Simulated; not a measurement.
# Ag3Sn3Sc3, r2SCAN: a self-consistent calculation at fixed positions

Program: an electronic-structure code (development build), plane waves with its own PAW datasets. The cell is a known structure type with other elements put in, at an estimated volume. It was generated, and needn't be a real material.

## Input

Lengths are in Å, energies in eV and positions fractional. Keys for the starting density, mixing and convergence are left out.

```yaml
crystal:
  lattice:
    - [2.353982, 4.077214, 0.0]
    - [-2.353982, 4.077214, 0.0]
    - [0.0, 0.0, 10.682325]
  atoms:
    - { symbol: Ag, position: [0.3333, 0.3334, 0.1849] }
    - { symbol: Ag, position: [0.3334, 0.3333, 0.8151] }
    - { symbol: Sn, position: [0.3333, 0.3334, 0.5] }
    - { symbol: Sc, position: [0.0, 0.0, 0.33333] }
    - { symbol: Sc, position: [0.0, 0.0, 0.66667] }
    - { symbol: Sc, position: [0.0, 0.0, 0.0] }
    - { symbol: Ag, position: [0.6667, 0.6666, 0.5] }
    - { symbol: Sn, position: [0.6667, 0.6666, 0.14605] }
    - { symbol: Sn, position: [0.6666, 0.6667, 0.85395] }
kpoints:
  mp_grid: { grid: [5, 5, 2], shift: [0.0, 0.0, 0.5] }
magnetization:
  spin_polarized: false
scf:
  occupations: { method: fermi_dirac }
  lower_state_search: "off"
hamiltonian:
  pseudopotentials: { kind: paw }
  xc: r2scan
basis:
  ecutwfc: 500
```

## Result

- Free energy: -47353.1662 eV per cell, -5261.4629 eV per atom (its zero depends on the PAW datasets)
- Energy extrapolated to zero smearing: -47353.0668 eV per cell
- Valence electrons: 132
- k-points at the start of the run: 25
- Spin: not polarised

Electrons near each atom are the smooth valence density's integral over a sphere (radii in Å: Ag 1.40, Sn 1.40, Sc 1.40). The spheres may overlap, only waves up to 11 Å⁻¹ are summed, and the values aren't ionic charges.

| Atom | Electrons |
|---|---|
| Ag 1 | 18.16 |
| Ag 2 | 18.16 |
| Sn 3 | 12.35 |
| Sc 4 | 9.28 |
| Sc 5 | 9.28 |
| Sc 6 | 9.34 |
| Ag 7 | 18.18 |
| Sn 8 | 12.36 |
| Sn 9 | 12.36 |

Long-wave Fourier components of the smooth valence density, as the integral over the cell of the density times exp(-iG·r), in electrons:

| h k l | d, Å | Re | Im |
|---|---|---|---|
| 0 0 1 | 10.682 | -0.90 | 0.00 |
| 0 0 2 | 5.341 | -0.56 | 0.00 |
| 0 1 0 | 4.077 | -14.6 | -4.25 |
| 1 0 0 | 4.077 | -14.6 | -4.25 |
| 1 1 0 | 4.077 | -14.5 | 4.25 |
| 0 1 1 | 3.809 | 0.46 | -3.94 |
| 0 1 -1 | 3.809 | 0.46 | -3.96 |
| 1 0 1 | 3.809 | 0.45 | -3.97 |
| 1 0 -1 | 3.809 | 0.45 | -3.94 |
| 1 1 1 | 3.809 | 0.46 | 3.95 |
| 1 1 -1 | 3.809 | 0.46 | 3.96 |
| 0 0 3 | 3.561 | -46.1 | 0.00 |
| 0 1 2 | 3.241 | 0.39 | 15.9 |
| 0 1 -2 | 3.241 | 0.39 | 15.8 |

This state isn't known to be the ground state.
